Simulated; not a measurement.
# Ca2Tb2F12, r2SCAN: a self-consistent calculation at fixed positions

Program: an electronic-structure code (development build), plane waves with its own PAW datasets. The cell matches entry 2100002 of the Crystallography Open Database, at 1.030 times its volume per atom.

## Input

Lengths are in Å, energies in eV and positions fractional. Keys for the starting density, mixing and convergence are left out.

```yaml
crystal:
  lattice:
    - [5.322247, 0.0, 0.0]
    - [0.0, 5.322247, 0.0]
    - [0.0, 0.0, 7.787534]
  atoms:
    - { symbol: Ca, position: [0.0, 0.0, 0.5] }
    - { symbol: Ca, position: [0.0, 0.0, 0.0] }
    - { symbol: Tb, position: [0.5, 0.5, 0.75] }
    - { symbol: Tb, position: [0.5, 0.5, 0.25] }
    - { symbol: F, position: [0.2103, 0.255, 0.3184] }
    - { symbol: F, position: [0.745, 0.2103, 0.8184] }
    - { symbol: F, position: [0.7897, 0.745, 0.3184] }
    - { symbol: F, position: [0.255, 0.7897, 0.8184] }
    - { symbol: F, position: [0.7897, 0.745, 0.6816] }
    - { symbol: F, position: [0.255, 0.7897, 0.1816] }
    - { symbol: F, position: [0.2103, 0.255, 0.6816] }
    - { symbol: F, position: [0.745, 0.2103, 0.1816] }
    - { symbol: F, position: [0.344, 0.6769, 0.5] }
    - { symbol: F, position: [0.3231, 0.344, 0.0] }
    - { symbol: F, position: [0.656, 0.3231, 0.5] }
    - { symbol: F, position: [0.6769, 0.656, 0.0] }
kpoints:
  mp_grid: { grid: [4, 4, 3], shift: [0.0, 0.0, 0.0] }
magnetization:
  spin_polarized: false
scf:
  occupations: { method: fermi_dirac }
  lower_state_search: standard
hamiltonian:
  pseudopotentials: { kind: paw }
  xc: r2scan
basis:
  ecutwfc: 500
```

## Result

- Free energy: -33286.6141 eV per cell, -2080.4134 eV per atom (its zero depends on the PAW datasets)
- Energy extrapolated to zero smearing: -33286.3712 eV per cell
- Valence electrons: 142
- k-points at the start of the run: 26 (the crystal's symmetry wasn't imposed)
- Spin: not polarised

Electrons near each atom are the smooth valence density's integral over a sphere (radii in Å: Ca 1.40, Tb 1.40, F 0.96). The spheres may overlap, only waves up to 11 Å⁻¹ are summed, and the values aren't ionic charges.

| Atom | Electrons |
|---|---|
| Ca 1 | 8.42 |
| Ca 2 | 8.42 |
| Tb 3 | 16.96 |
| Tb 4 | 16.96 |
| F 5 | 6.73 |
| F 6 | 6.74 |
| F 7 | 6.74 |
| F 8 | 6.74 |
| F 9 | 6.74 |
| F 10 | 6.74 |
| F 11 | 6.73 |
| F 12 | 6.74 |
| F 13 | 6.72 |
| F 14 | 6.73 |
| F 15 | 6.73 |
| F 16 | 6.72 |

Long-wave Fourier components of the smooth valence density, as its integral over the cell times exp(-iG·r), in electrons:

| h k l | d, Å | Re | Im |
|---|---|---|---|
| 0 1 0 | 5.322 | -22.8 | -0.01 |
| 1 0 0 | 5.322 | -22.8 | -0.01 |
| 0 1 1 | 4.394 | 1.53 | -0.01 |
| 0 1 -1 | 4.394 | 1.53 | -0.01 |
| 1 0 1 | 4.394 | -1.52 | -0.01 |
| 1 0 -1 | 4.394 | -1.52 | -0.01 |
| 0 0 2 | 3.894 | -21.0 | 0.00 |
| 1 1 0 | 3.763 | 45.0 | 0.04 |
| 1 -1 0 | 3.763 | 45.0 | -0.01 |
| 1 1 1 | 3.389 | 1.51 | 0.01 |
| 1 1 -1 | 3.389 | 1.51 | 0.01 |
| 1 -1 1 | 3.389 | -1.52 | 0.00 |
| 1 -1 -1 | 3.389 | -1.52 | 0.00 |
| 0 1 2 | 3.143 | 20.8 | 0.00 |

This state isn't known to be the ground state.
